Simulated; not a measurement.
# Mo6Sn2, LDA: a self-consistent calculation at fixed positions

Program: an electronic-structure code (development build), plane waves with its own PAW datasets. The cell is strained, with displaced atoms. It was generated, and needn't be a real material.

## Input

Lengths are in Å, energies in eV and positions fractional. Keys for the starting density, mixing and convergence are left out.

```yaml
crystal:
  lattice:
    - [5.145634, -0.00908, -0.007939]
    - [-0.00908, 5.132067, 0.008461]
    - [-0.007939, 0.008461, 5.132244]
  atoms:
    - { symbol: Mo, position: [0.249433, 0.001637, 0.507506], spin: 2, spin_axis: [-0.00155, 0.00165, 1.0] }
    - { symbol: Mo, position: [0.514788, 0.749535, 0.996409], spin: 2, spin_axis: [-0.00155, 0.00165, 1.0] }
    - { symbol: Mo, position: [0.736482, 0.006294, 0.556668], spin: 2, spin_axis: [-0.00155, 0.00165, 1.0] }
    - { symbol: Mo, position: [0.525072, 0.260679, 0.99559], spin: 2, spin_axis: [-0.00155, 0.00165, 1.0] }
    - { symbol: Mo, position: [0.976732, 0.508763, 0.758443], spin: 2, spin_axis: [-0.00155, 0.00165, 1.0] }
    - { symbol: Mo, position: [0.00881, 0.49168, 0.283459], spin: 2, spin_axis: [-0.00155, 0.00165, 1.0] }
    - { symbol: Sn, position: [0.00428, 0.035905, 0.006386] }
    - { symbol: Sn, position: [0.487067, 0.486887, 0.520858] }
kpoints:
  mp_grid: { grid: [4, 4, 4], shift: [0.0, 0.5, 0.5] }
magnetization:
  noncollinear: true
  spin_orbit: false
scf:
  occupations: { method: fermi_dirac }
hamiltonian:
  pseudopotentials: { kind: paw }
  xc: lda
basis:
  ecutwfc: 420
```

## Result

- Free energy: -40814.9133 eV per cell, -5101.8642 eV per atom (its zero depends on the PAW datasets)
- Energy extrapolated to zero smearing: -40814.8330 eV per cell
- Valence electrons: 112
- k-points at the start of the run: 32
- Spin: spinor wavefunctions, with every site's spin moment under 0.01 μB

Electrons near each atom are the smooth valence density's integral over a sphere (radii in Å: Mo 1.40, Sn 1.40). The spheres may overlap, only waves up to 11 Å⁻¹ are summed, and the values aren't ionic charges.

| Atom | Electrons |
|---|---|
| Mo 1 | 12.75 |
| Mo 2 | 12.74 |
| Mo 3 | 12.82 |
| Mo 4 | 12.85 |
| Mo 5 | 12.83 |
| Mo 6 | 12.77 |
| Sn 7 | 12.70 |
| Sn 8 | 12.74 |

Long-wave Fourier components of the smooth valence density, as its integral over the cell times exp(-iG·r), in electrons:

| h k l | d, Å | Re | Im |
|---|---|---|---|
| 1 0 0 | 5.146 | -0.83 | 2.58 |
| 0 0 1 | 5.132 | -0.97 | 6.30 |
| 0 1 0 | 5.132 | -1.02 | -3.99 |
| 1 -1 0 | 3.640 | -0.41 | 0.92 |
| 1 0 -1 | 3.639 | 4.43 | 5.90 |
| 0 1 1 | 3.635 | 0.77 | 1.09 |
| 1 0 1 | 3.628 | -4.81 | 1.35 |
| 1 1 0 | 3.627 | 0.89 | -1.85 |
| 0 1 -1 | 3.623 | 2.34 | -2.62 |
| 1 -1 -1 | 2.975 | 1.82 | 1.53 |
| 1 -1 1 | 2.963 | 2.11 | 2.21 |
| 1 1 1 | 2.962 | 0.67 | -2.57 |
| 1 1 -1 | 2.962 | 4.43 | -3.56 |
| 2 0 0 | 2.573 | 26.3 | -2.44 |

This state isn't known to be the ground state.
